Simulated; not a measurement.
# F6AgGe, HSE06: a self-consistent calculation at fixed positions

Program: an electronic-structure code (development build), plane waves with its own PAW datasets. The cell is a known structure type with other elements put in, at an estimated volume, with no exact symmetry. It was generated, and needn't be a real material.

## Input

Lengths are in Å, energies in eV and positions fractional. Keys for the starting density, mixing and convergence are left out.

```yaml
crystal:
  lattice:
    - [4.91711616, 0.06989285, -0.10802039]
    - [-2.32779343, 4.29754761, 0.11654158]
    - [-0.07391971, -2.51385707, 4.79694643]
  atoms:
    - { symbol: F, position: [0.273454, 0.87862, 0.770294] }
    - { symbol: F, position: [0.741054, 0.09922, 0.221721] }
    - { symbol: F, position: [0.555828, 0.420571, 0.734414] }
    - { symbol: F, position: [0.400519, 0.533167, 0.225214] }
    - { symbol: F, position: [0.845384, 0.117477, 0.716126] }
    - { symbol: F, position: [0.154889, 0.895283, 0.285399] }
    - { symbol: Ag, position: [0.998093, 0.993129, 0.013479] }
    - { symbol: Ge, position: [0.448793, 0.018723, 0.520073] }
kpoints:
  mp_grid: { grid: [3, 3, 2], shift: [0, 0, 0] }
magnetization:
  spin_polarized: false
scf:
  occupations: { method: fermi_dirac, width: 0.0428 }
hamiltonian:
  pseudopotentials: { kind: paw }
  xc: hse06
basis:
  ecutwfc: 420
```

## Result

The hybrid ran on the mesh above. Its free energy and density were then corrected to a 4×5×4 mesh, by adding the change that a PBE run showed between the two meshes.

- Free energy: -16733.5171 eV per cell, -2091.6896 eV per atom (its zero depends on the PAW datasets)
- Valence electrons: 75
- k-points at the start of the run: 10
- Spin: not polarised

Electrons near each atom are the smooth valence density's integral over a sphere (radii in Å: F 0.96, Ag 1.40, Ge 1.40). The spheres may overlap, only waves up to 11 Å⁻¹ are summed, and the values aren't ionic charges.

| Atom | Electrons |
|---|---|
| F 1 | 6.78 |
| F 2 | 6.77 |
| F 3 | 6.85 |
| F 4 | 6.70 |
| F 5 | 6.73 |
| F 6 | 6.97 |
| Ag 7 | 18.45 |
| Ge 8 | 15.29 |

Long-wave Fourier components of the smooth valence density, as its integral over the cell times exp(-iG·r), in electrons:

| h k l | d, Å | Re | Im |
|---|---|---|---|
| 0 0 1 | 4.832 | 4.00 | 0.16 |
| 1 0 0 | 4.203 | -0.56 | -4.64 |
| 1 -1 0 | 4.093 | 3.41 | -3.94 |
| 0 1 -1 | 4.032 | -1.25 | 2.34 |
| 0 1 0 | 3.866 | 32.0 | -2.03 |
| 1 0 -1 | 3.689 | 24.9 | 6.67 |
| 1 -1 1 | 3.529 | 28.0 | 1.53 |
| 1 -1 -1 | 2.831 | 14.0 | 8.27 |
| 1 0 1 | 2.823 | 16.1 | -0.60 |
| 0 1 -2 | 2.656 | 19.4 | 2.62 |
| 1 1 -1 | 2.532 | 11.3 | 4.19 |
| 0 1 1 | 2.516 | 5.16 | 1.81 |
| 2 -1 0 | 2.456 | 0.09 | 5.97 |
| 1 -2 1 | 2.433 | 3.38 | 1.81 |

This state isn't known to be the ground state.
